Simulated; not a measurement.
# ZnS2, PBE: a self-consistent calculation at fixed positions

Program: an electronic-structure code (development build), plane waves with its own PAW datasets. The cell is a crystal's, with a point defect. It was generated, and needn't be a real material.

## Input

Lengths are in Å, energies in eV and positions fractional. Keys for the starting density, mixing and convergence are left out.

```yaml
crystal:
  lattice:
    - [1.836332, 3.179418, -0.07012]
    - [-1.931243, 3.234215, 0.00711]
    - [-0.126333, -0.059508, 6.273188]
  atoms:
    - { symbol: Zn, position: [0.361108, 0.287721, 0.996367] }
    - { symbol: S, position: [0.346683, 0.333642, 0.381643] }
    - { symbol: S, position: [0.681045, 0.641647, 0.89576] }
kpoints:
  mp_grid: { grid: [6, 6, 3], shift: [0.5, 0.5, 0.0] }
magnetization:
  spin_polarized: false
scf:
  occupations: { method: cold, width: 0.2863 }
hamiltonian:
  pseudopotentials: { kind: paw }
  xc: pbe
basis:
  ecutwfc: 420
```

## Result

- Free energy: -5122.1599 eV per cell, -1707.3866 eV per atom (its zero depends on the PAW datasets)
- Energy extrapolated to zero smearing: -5122.1507 eV per cell
- Valence electrons: 24
- k-points at the start of the run: 54
- Spin: not polarised

Electrons near each atom are the smooth valence density's integral over a sphere (radii in Å: Zn 1.40, S 1.32). The spheres may overlap, only waves up to 11 Å⁻¹ are summed, and the values aren't ionic charges.

| Atom | Electrons |
|---|---|
| Zn 1 | 11.62 |
| S 2 | 4.82 |
| S 3 | 5.37 |

Long-wave Fourier components of the smooth valence density, as the integral over the cell of the density times exp(-iG·r), in electrons:

| h k l | d, Å | Re | Im |
|---|---|---|---|
| 0 0 1 | 6.268 | 11.1 | -0.07 |
| 0 1 0 | 3.289 | -5.43 | -8.69 |
| 1 1 0 | 3.205 | -7.63 | 6.90 |
| 1 0 0 | 3.204 | -8.39 | -6.30 |
| 0 0 2 | 3.134 | 9.53 | 5.71 |
| 0 1 1 | 2.944 | -4.77 | -5.18 |
| 1 0 -1 | 2.907 | -2.63 | -3.30 |
| 0 1 -1 | 2.882 | 0.01 | -4.84 |
| 1 1 -1 | 2.877 | -7.61 | 3.42 |
| 1 1 1 | 2.831 | -2.45 | 3.30 |
| 1 0 1 | 2.802 | -7.42 | -3.04 |
| 0 1 2 | 2.299 | -1.57 | -8.24 |
| 1 0 -2 | 2.293 | -4.86 | -3.67 |
| 1 1 -2 | 2.264 | -4.14 | 6.68 |

This state isn't known to be the ground state.
